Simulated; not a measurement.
# Ru4B4, revPBE: a self-consistent calculation at fixed positions

Program: an electronic-structure code (development build), plane waves with its own PAW datasets. The cell is a known structure type with other elements put in, at an estimated volume. It was generated, and needn't be a real material.

## Input

Lengths are in Å, energies in eV and positions fractional. Keys for the starting density, mixing and convergence are left out.

```yaml
crystal:
  lattice:
    - [4.06993625, 0.0, 0.0]
    - [0.0, 4.06993625, 0.0]
    - [0.0, 0.0, 4.06993625]
  atoms:
    - { symbol: Ru, position: [0.138, 0.138, 0.138], spin: 2, spin_axis: [0.04688, -0.06565, 0.99674] }
    - { symbol: Ru, position: [0.362, 0.862, 0.638], spin: 2, spin_axis: [-0.15923, 0.32325, 0.93282] }
    - { symbol: Ru, position: [0.638, 0.362, 0.862], spin: 2, spin_axis: [-0.44655, 0.59682, 0.66663] }
    - { symbol: Ru, position: [0.862, 0.638, 0.362], spin: 2, spin_axis: [0.52529, 0.79357, 0.30711] }
    - { symbol: B, position: [0.846, 0.846, 0.846] }
    - { symbol: B, position: [0.654, 0.154, 0.346] }
    - { symbol: B, position: [0.346, 0.654, 0.154] }
    - { symbol: B, position: [0.154, 0.346, 0.654] }
kpoints:
  mp_grid: { grid: [5, 5, 5], shift: [0.5, 0.5, 0.5] }
magnetization:
  noncollinear: true
  spin_orbit: false
scf:
  occupations: { method: cold, width: 0.1101 }
hamiltonian:
  pseudopotentials: { kind: paw }
  xc: revpbe
basis:
  ecutwfc: 420
```

## Result

- Free energy: -24158.5176 eV per cell, -3019.8147 eV per atom (its zero depends on the PAW datasets)
- Energy extrapolated to zero smearing: -24158.5174 eV per cell
- Valence electrons: 76
- k-points at the start of the run: 125
- Spin: spinor wavefunctions, with every site's spin moment under 0.01 μB

Electrons near each atom are the smooth valence density's integral over a sphere (radii in Å: Ru 1.40, B 1.15). The spheres may overlap, only waves up to 11 Å⁻¹ are summed, and the values aren't ionic charges.

| Atom | Electrons |
|---|---|
| Ru 1 | 16.49 |
| Ru 2 | 16.49 |
| Ru 3 | 16.49 |
| Ru 4 | 16.49 |
| B 5 | 3.43 |
| B 6 | 3.43 |
| B 7 | 3.43 |
| B 8 | 3.43 |

Long-wave Fourier components of the smooth valence density, as its integral over the cell times exp(-iG·r), in electrons:

| h k l | d, Å | Re | Im |
|---|---|---|---|
| 0 1 1 | 2.878 | 0.00 | -15.9 |
| 0 1 -1 | 2.878 | 0.00 | -15.9 |
| 1 0 1 | 2.878 | 0.00 | -15.9 |
| 1 0 -1 | 2.878 | 0.00 | 15.9 |
| 1 1 0 | 2.878 | 0.00 | -15.9 |
| 1 -1 0 | 2.878 | 0.00 | -15.9 |
| 1 1 1 | 2.350 | 8.65 | 11.1 |
| 1 1 -1 | 2.350 | 8.65 | -11.1 |
| 1 -1 1 | 2.350 | 8.65 | -11.1 |
| 1 -1 -1 | 2.350 | 8.65 | 11.1 |
| 0 0 2 | 2.035 | -4.56 | 0.00 |
| 0 2 0 | 2.035 | -4.56 | 0.00 |
| 2 0 0 | 2.035 | -4.56 | 0.00 |
| 0 1 2 | 1.820 | 0.00 | -11.7 |

This state isn't known to be the ground state.
